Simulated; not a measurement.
# As4Pa2, r2SCAN: a self-consistent calculation at fixed positions

Program: an electronic-structure code (development build), plane waves with its own PAW datasets. The cell is strained, with displaced atoms. It was generated, and needn't be a real material.

## Input

Lengths are in Å, energies in eV and positions fractional. Keys for the starting density, mixing and convergence are left out.

```yaml
crystal:
  lattice:
    - [3.983205, 0.02938, -0.003536]
    - [0.02938, 3.968738, -0.017468]
    - [-0.007242, -0.035777, 8.149745]
  atoms:
    - { symbol: As, position: [0.988781, 0.484626, 0.329699] }
    - { symbol: As, position: [0.488408, 0.995805, 0.676744] }
    - { symbol: As, position: [0.012342, 0.990603, 0.005971] }
    - { symbol: As, position: [0.523164, 0.511741, 0.998956] }
    - { symbol: Pa, position: [0.011223, 0.501163, 0.723903] }
    - { symbol: Pa, position: [0.511228, 0.994665, 0.264108] }
kpoints:
  mp_grid: { grid: [5, 5, 3], shift: [0.5, 0.5, 0.5] }
magnetization:
  spin_polarized: false
scf:
  occupations: { method: fermi_dirac, width: 0.0119 }
  lower_state_search: "off"
hamiltonian:
  pseudopotentials: { kind: paw }
  xc: r2scan
basis:
  ecutwfc: 500
```

## Result

- Free energy: -46779.1242 eV per cell, -7796.5207 eV per atom (its zero depends on the PAW datasets)
- Energy extrapolated to zero smearing: -46779.1234 eV per cell
- Valence electrons: 86
- k-points at the start of the run: 38
- Spin: not polarised

Electrons near each atom are the smooth valence density's integral over a sphere (radii in Å: As 1.40, Pa 1.40). The spheres may overlap, only waves up to 11 Å⁻¹ are summed, and the values aren't ionic charges.

| Atom | Electrons |
|---|---|
| As 1 | 14.35 |
| As 2 | 14.37 |
| As 3 | 14.22 |
| As 4 | 14.21 |
| Pa 5 | 9.70 |
| Pa 6 | 9.73 |

Long-wave Fourier components of the smooth valence density, as its integral over the cell times exp(-iG·r), in electrons:

| h k l | d, Å | Re | Im |
|---|---|---|---|
| 0 0 1 | 8.149 | 12.3 | -0.28 |
| 0 0 2 | 4.075 | -3.91 | -1.26 |
| 1 0 0 | 3.983 | 0.08 | 0.76 |
| 0 1 0 | 3.968 | 0.07 | 1.02 |
| 1 0 -1 | 3.581 | -3.07 | 9.03 |
| 0 1 -1 | 3.580 | 1.90 | -5.40 |
| 1 0 1 | 3.576 | 1.48 | -7.49 |
| 0 1 1 | 3.555 | -0.19 | 9.14 |
| 0 1 -2 | 2.855 | -1.88 | 16.4 |
| 1 0 -2 | 2.851 | 2.24 | -12.5 |
| 1 0 2 | 2.846 | -0.55 | 13.9 |
| 1 1 0 | 2.832 | -8.29 | -4.40 |
| 0 1 2 | 2.830 | 0.19 | -13.4 |
| 1 -1 0 | 2.791 | -8.03 | -1.53 |

This state isn't known to be the ground state.
